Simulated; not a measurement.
# I2O6Si2, PBE: a self-consistent calculation at fixed positions

Program: an electronic-structure code (development build), plane waves with its own PAW datasets. The cell is a known structure type with other elements put in, then strained and with its atoms displaced. It was generated, and needn't be a real material.

## Input

Lengths are in Å, energies in eV and positions fractional. Keys for the starting density, mixing and convergence are left out.

```yaml
crystal:
  lattice:
    - [2.917462, 4.870627, 0.03274]
    - [-2.638972, 4.70984, 0.007369]
    - [0.02395, 0.021861, 5.272996]
  atoms:
    - { symbol: I, position: [0.327545, 0.339718, 0.255522] }
    - { symbol: I, position: [0.660813, 0.662332, 0.752817] }
    - { symbol: O, position: [0.32676, 0.672526, 0.002936] }
    - { symbol: O, position: [0.318858, 0.013416, 0.504858] }
    - { symbol: O, position: [0.000906, 0.330341, 0.99914] }
    - { symbol: O, position: [0.670942, 0.323327, 0.504324] }
    - { symbol: O, position: [0.672193, 0.990591, 0.997238] }
    - { symbol: O, position: [0.001544, 0.667755, 0.48746] }
    - { symbol: Si, position: [0.993781, 0.003396, 0.249391] }
    - { symbol: Si, position: [0.013751, 0.986746, 0.743877] }
kpoints:
  mp_grid: { grid: [4, 4, 4], shift: [0.5, 0.0, 0.0] }
magnetization:
  spin_polarized: false
scf:
  occupations: { method: cold, width: 0.0672 }
  lower_state_search: "off"
hamiltonian:
  pseudopotentials: { kind: paw }
  xc: pbe
basis:
  ecutwfc: 420
```

## Result

- Free energy: -19687.2878 eV per cell, -1968.7288 eV per atom (its zero depends on the PAW datasets)
- Energy extrapolated to zero smearing: -19687.2882 eV per cell
- Valence electrons: 78
- k-points at the start of the run: 32
- Spin: not polarised

Electrons near each atom are the smooth valence density's integral over a sphere (radii in Å: I 1.40, O 0.95, Si 1.40). The spheres may overlap, only waves up to 11 Å⁻¹ are summed, and the values aren't ionic charges.

| Atom | Electrons |
|---|---|
| I 1 | 14.93 |
| I 2 | 14.92 |
| O 3 | 5.55 |
| O 4 | 5.54 |
| O 5 | 5.52 |
| O 6 | 5.53 |
| O 7 | 5.52 |
| O 8 | 5.55 |
| Si 9 | 3.09 |
| Si 10 | 3.09 |

Long-wave Fourier components of the smooth valence density, as its integral over the cell times exp(-iG·r), in electrons:

| h k l | d, Å | Re | Im |
|---|---|---|---|
| 0 0 1 | 5.273 | -0.28 | -0.07 |
| 1 0 0 | 4.926 | -7.89 | -0.81 |
| 1 1 0 | 4.784 | -7.95 | -0.22 |
| 0 1 0 | 4.684 | -8.96 | -0.02 |
| 1 0 1 | 3.621 | -19.7 | -0.55 |
| 1 0 -1 | 3.578 | 19.3 | 1.86 |
| 1 1 1 | 3.557 | 20.1 | -0.08 |
| 1 1 -1 | 3.529 | -20.2 | -1.44 |
| 0 1 -1 | 3.508 | 18.4 | 0.84 |
| 0 1 1 | 3.496 | -18.4 | 1.84 |
| 2 1 0 | 2.837 | 7.60 | 0.95 |
| 1 -1 0 | 2.775 | 7.99 | 0.66 |
| 1 2 0 | 2.699 | 6.89 | 0.33 |
| 0 0 2 | 2.636 | 5.07 | 1.07 |

This state isn't known to be the ground state.
